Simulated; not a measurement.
# V4O6, r2SCAN: a self-consistent calculation at fixed positions

Program: an electronic-structure code (development build), plane waves with its own PAW datasets. The cell is strained, with displaced atoms. It was generated, and needn't be a real material.

## Input

Lengths are in Å, energies in eV and positions fractional. Keys for the starting density, mixing and convergence are left out.

```yaml
crystal:
  lattice:
    - [5.42163157, -0.00305236, -0.00065572]
    - [3.19805643, 4.37518466, -0.00102455]
    - [3.19911419, 1.62232707, 4.06674386]
  atoms:
    - { symbol: V, position: [0.10985765, 0.09699685, 0.09000393] }
    - { symbol: V, position: [0.40047394, 0.38506694, 0.40293062] }
    - { symbol: V, position: [0.88188136, 0.90684463, 0.89665147] }
    - { symbol: V, position: [0.59655676, 0.6003028, 0.60552965] }
    - { symbol: O, position: [0.70527179, 0.81603279, 0.22125171] }
    - { symbol: O, position: [0.26766977, 0.69263049, 0.80246709] }
    - { symbol: O, position: [0.79386765, 0.24859795, 0.70757537] }
    - { symbol: O, position: [0.30703138, 0.19612556, 0.75882378] }
    - { symbol: O, position: [0.74578839, 0.28647239, 0.21180455] }
    - { symbol: O, position: [0.21371108, 0.75838331, 0.28252706] }
kpoints:
  mp_grid: { grid: [5, 5, 5], shift: [0.5, 0.5, 0.5] }
magnetization:
  spin_polarized: false
scf:
  occupations: { method: gaussian, width: 0.0132 }
  lower_state_search: "off"
hamiltonian:
  pseudopotentials: { kind: paw }
  xc: r2scan
basis:
  ecutwfc: 500
```

## Result

- Free energy: -15049.6590 eV per cell, -1504.9659 eV per atom (its zero depends on the PAW datasets)
- Energy extrapolated to zero smearing: -15049.6589 eV per cell
- Valence electrons: 88
- k-points at the start of the run: 63
- Spin: not polarised

Electrons near each atom are the smooth valence density's integral over a sphere (radii in Å: V 1.40, O 0.95). The spheres may overlap, only waves up to 11 Å⁻¹ are summed, and the values aren't ionic charges.

| Atom | Electrons |
|---|---|
| V 1 | 18.36 |
| V 2 | 17.57 |
| V 3 | 18.12 |
| V 4 | 17.64 |
| O 5 | 6.75 |
| O 6 | 6.62 |
| O 7 | 6.76 |
| O 8 | 6.82 |
| O 9 | 6.62 |
| O 10 | 6.62 |

Long-wave Fourier components of the smooth valence density, as the integral over the cell of the density times exp(-iG·r), in electrons:

| h k l | d, Å | Re | Im |
|---|---|---|---|
| 1 1 1 | 4.620 | -0.02 | -0.22 |
| 0 0 1 | 4.067 | 2.03 | 0.98 |
| 1 0 0 | 4.066 | -2.61 | 0.34 |
| 0 1 0 | 4.065 | 2.06 | -1.25 |
| 1 0 1 | 3.626 | 18.9 | -0.46 |
| 1 1 0 | 3.625 | 19.5 | 0.88 |
| 0 1 1 | 3.625 | 20.8 | 0.40 |
| 1 1 2 | 2.687 | -33.1 | -0.45 |
| 2 1 1 | 2.687 | -33.7 | -1.37 |
| 1 2 1 | 2.686 | -33.3 | -1.78 |
| 1 0 -1 | 2.456 | 20.6 | 0.66 |
| 0 1 -1 | 2.456 | 21.0 | 2.09 |
| 1 -1 0 | 2.455 | 20.2 | 0.80 |
| 2 1 2 | 2.323 | -0.49 | -1.89 |

This state isn't known to be the ground state.
